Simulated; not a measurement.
# TiSi2, HSE06: a self-consistent calculation at fixed positions

Program: an electronic-structure code (development build), plane waves with its own PAW datasets. The cell is a known structure type with other elements put in, at an estimated volume. It was generated, and needn't be a real material.

## Input

Lengths are in Å, energies in eV and positions fractional. Keys for the starting density, mixing and convergence are left out.

```yaml
crystal:
  lattice:
    - [1.787774, 3.096511, 0.0]
    - [-1.787774, 3.096511, 0.0]
    - [0.0, 0.0, 3.819383]
  atoms:
    - { symbol: Ti, position: [0.0, 0.0, 0.0], spin: 1.0 }
    - { symbol: Si, position: [0.3333, 0.3334, 0.5], spin: 0.0 }
    - { symbol: Si, position: [0.6666, 0.6667, 0.5], spin: 0.0 }
kpoints:
  mp_grid: { grid: [6, 6, 5], shift: [0, 0, 0] }
magnetization:
  spin_polarized: true
scf:
  occupations: { method: fermi_dirac }
hamiltonian:
  pseudopotentials: { kind: paw }
  xc: hse06
basis:
  ecutwfc: 420
```

## Result

- Free energy: -3770.2211 eV per cell, -1256.7404 eV per atom (its zero depends on the PAW datasets)
- Energy extrapolated to zero smearing: -3770.1938 eV per cell
- Valence electrons: 20
- k-points at the start of the run: 39
- Spin: collinear, with every site's spin moment under 0.01 μB

Electrons near each atom are the smooth valence density's integral over a sphere (radii in Å: Ti 1.40, Si 1.40). The spheres may overlap, only waves up to 11 Å⁻¹ are summed, and the values aren't ionic charges.

| Atom | Electrons |
|---|---|
| Ti 1 | 10.85 |
| Si 2 | 4.43 |
| Si 3 | 4.43 |

Long-wave Fourier components of the smooth valence density, as its integral over the cell times exp(-iG·r), in electrons:

| h k l | d, Å | Re | Im |
|---|---|---|---|
| 0 0 1 | 3.819 | 4.80 | 0.00 |
| 0 1 0 | 3.096 | 6.20 | 0.00 |
| 1 0 0 | 3.096 | 6.20 | 0.00 |
| 1 1 0 | 3.096 | 6.20 | 0.00 |
| 0 1 1 | 2.405 | 6.37 | 0.00 |
| 0 1 -1 | 2.405 | 6.37 | 0.00 |
| 1 0 1 | 2.405 | 6.37 | 0.00 |
| 1 0 -1 | 2.405 | 6.37 | 0.00 |
| 1 1 1 | 2.405 | 6.37 | 0.00 |
| 1 1 -1 | 2.405 | 6.37 | 0.00 |
| 0 0 2 | 1.910 | 4.50 | 0.00 |
| 1 -1 0 | 1.788 | 3.79 | 0.00 |
| 1 2 0 | 1.788 | 3.79 | 0.00 |
| 2 1 0 | 1.788 | 3.79 | 0.00 |

This state isn't known to be the ground state.
